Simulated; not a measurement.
# CaAu2Ge2, r2SCAN: a self-consistent calculation at fixed positions

Program: an electronic-structure code (development build), plane waves with its own PAW datasets. The cell matches entry 7209401 of the Crystallography Open Database, at 0.999 times its volume per atom.

## Input

Lengths are in Å, energies in eV and positions fractional. Keys for the starting density, mixing and convergence are left out.

```yaml
crystal:
  lattice:
    - [0.0, 4.42856, 0.0]
    - [4.42856, 0.0, 0.0]
    - [2.21428, 2.21428, -5.113338]
  atoms:
    - { symbol: Ca, position: [0.0, 0.0, 0.0] }
    - { symbol: Au, position: [0.75, 0.25, 0.5] }
    - { symbol: Au, position: [0.25, 0.75, 0.5] }
    - { symbol: Ge, position: [0.379, 0.379, 0.242] }
    - { symbol: Ge, position: [0.621, 0.621, 0.758] }
kpoints:
  mp_grid: { grid: [5, 5, 4], shift: [0.0, 0.0, 0.0] }
magnetization:
  spin_polarized: false
scf:
  occupations: { method: tetrahedron }
  lower_state_search: "off"
hamiltonian:
  pseudopotentials: { kind: paw }
  xc: r2scan
basis:
  ecutwfc: 500
```

## Result

- Free energy: -36756.7279 eV per cell, -7351.3456 eV per atom (its zero depends on the PAW datasets)
- Valence electrons: 76
- k-points at the start of the run: 33
- Spin: not polarised

Electrons near each atom are the smooth valence density's integral over a sphere (radii in Å: Ca 1.40, Au 1.40, Ge 1.40). The spheres may overlap, only waves up to 11 Å⁻¹ are summed, and the values aren't ionic charges.

| Atom | Electrons |
|---|---|
| Ca 1 | 8.35 |
| Au 2 | 18.02 |
| Au 3 | 18.02 |
| Ge 4 | 13.13 |
| Ge 5 | 13.13 |

Long-wave Fourier components of the smooth valence density, as its integral over the cell times exp(-iG·r), in electrons:

| h k l | d, Å | Re | Im |
|---|---|---|---|
| 0 0 1 | 5.113 | -22.9 | 0.00 |
| 0 1 0 | 4.064 | -9.35 | 0.00 |
| 0 1 1 | 4.064 | -9.35 | 0.00 |
| 1 0 0 | 4.064 | -9.35 | 0.00 |
| 1 0 1 | 4.064 | -9.35 | 0.00 |
| 1 1 1 | 3.131 | 1.18 | 0.00 |
| 1 -1 0 | 3.131 | 1.17 | 0.00 |
| 0 1 2 | 2.701 | 16.8 | 0.00 |
| 0 1 -1 | 2.701 | 16.8 | 0.00 |
| 1 0 2 | 2.701 | 16.8 | 0.00 |
| 1 0 -1 | 2.701 | 16.8 | 0.00 |
| 1 1 0 | 2.671 | 26.9 | 0.00 |
| 1 1 2 | 2.671 | 26.9 | 0.00 |
| 1 -1 1 | 2.671 | 26.9 | 0.00 |

This state isn't known to be the ground state.
